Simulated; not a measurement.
# V4Co4Si4Lu2, PBE: a self-consistent calculation at fixed positions

Program: an electronic-structure code (development build), plane waves with its own PAW datasets. The cell is a stack of two films. It was generated, and needn't be a real material.

## Input

Lengths are in Å, energies in eV and positions fractional. Keys for the starting density, mixing and convergence are left out.

```yaml
crystal:
  lattice:
    - [3.515212, -0.02799, 0.017526]
    - [0.045375, -5.851775, -0.155839]
    - [0.05427, 0.297669, 10.798465]
  atoms:
    - { symbol: V, position: [0.000385, 0.552201, 0.153384] }
    - { symbol: V, position: [0.496573, 0.999511, 0.478994] }
    - { symbol: V, position: [0.968783, 0.063605, 0.0509] }
    - { symbol: V, position: [0.514794, 0.506, 0.374264] }
    - { symbol: Co, position: [0.009339, 0.667657, 0.559563] }
    - { symbol: Co, position: [0.506879, 0.900627, 0.22637] }
    - { symbol: Co, position: [0.971891, 0.192706, 0.303315] }
    - { symbol: Co, position: [0.4688, 0.382622, 0.633123] }
    - { symbol: Si, position: [0.969224, 0.810298, 0.341975] }
    - { symbol: Si, position: [0.524671, 0.774073, 0.023556] }
    - { symbol: Si, position: [0.002616, 0.299192, 0.514205] }
    - { symbol: Si, position: [0.497257, 0.261559, 0.180916] }
    - { symbol: Lu, position: [0.851157, 0.882432, 0.795727] }
    - { symbol: Lu, position: [0.348744, 0.386481, 0.885417] }
kpoints:
  mp_grid: { grid: [5, 3, 2], shift: [0.0, 0.5, 0.5] }
magnetization:
  spin_polarized: false
scf:
  occupations: { method: fermi_dirac }
  lower_state_search: "off"
hamiltonian:
  pseudopotentials: { kind: paw }
  xc: pbe
basis:
  ecutwfc: 420
```

## Result

- Free energy: -64164.5354 eV per cell, -4583.1811 eV per atom (its zero depends on the PAW datasets)
- Energy extrapolated to zero smearing: -64164.2584 eV per cell
- Valence electrons: 186
- k-points at the start of the run: 15
- Spin: not polarised

Electrons near each atom are the smooth valence density's integral over a sphere (radii in Å: V 1.40, Co 1.39, Si 1.40, Lu 1.40). The spheres may overlap, only waves up to 11 Å⁻¹ are summed, and the values aren't ionic charges.

| Atom | Electrons |
|---|---|
| V 1 | 12.29 |
| V 2 | 12.17 |
| V 3 | 12.35 |
| V 4 | 12.27 |
| Co 5 | 16.74 |
| Co 6 | 17.44 |
| Co 7 | 17.37 |
| Co 8 | 16.79 |
| Si 9 | 4.17 |
| Si 10 | 3.73 |
| Si 11 | 4.12 |
| Si 12 | 4.21 |
| Lu 13 | 22.81 |
| Lu 14 | 22.88 |

Long-wave Fourier components of the smooth valence density, as its integral over the cell times exp(-iG·r), in electrons:

| h k l | d, Å | Re | Im |
|---|---|---|---|
| 0 0 1 | 10.786 | -7.25 | -5.98 |
| 0 1 0 | 5.845 | -1.38 | -2.44 |
| 0 0 2 | 5.393 | -14.3 | 8.69 |
| 0 1 -1 | 5.260 | 12.4 | 7.33 |
| 0 1 1 | 5.026 | 3.68 | -18.6 |
| 0 1 -2 | 4.075 | -26.0 | -9.05 |
| 0 1 2 | 3.861 | -0.90 | 1.07 |
| 0 0 3 | 3.595 | -19.5 | 23.5 |
| 1 0 0 | 3.515 | 0.09 | 2.42 |
| 1 0 1 | 3.352 | 11.7 | -6.66 |
| 1 0 -1 | 3.331 | 7.50 | -0.95 |
| 0 1 -3 | 3.139 | -20.2 | -6.61 |
| 1 1 0 | 3.034 | -5.79 | 37.9 |
| 1 -1 0 | 2.991 | 29.2 | 12.2 |

This state isn't known to be the ground state.
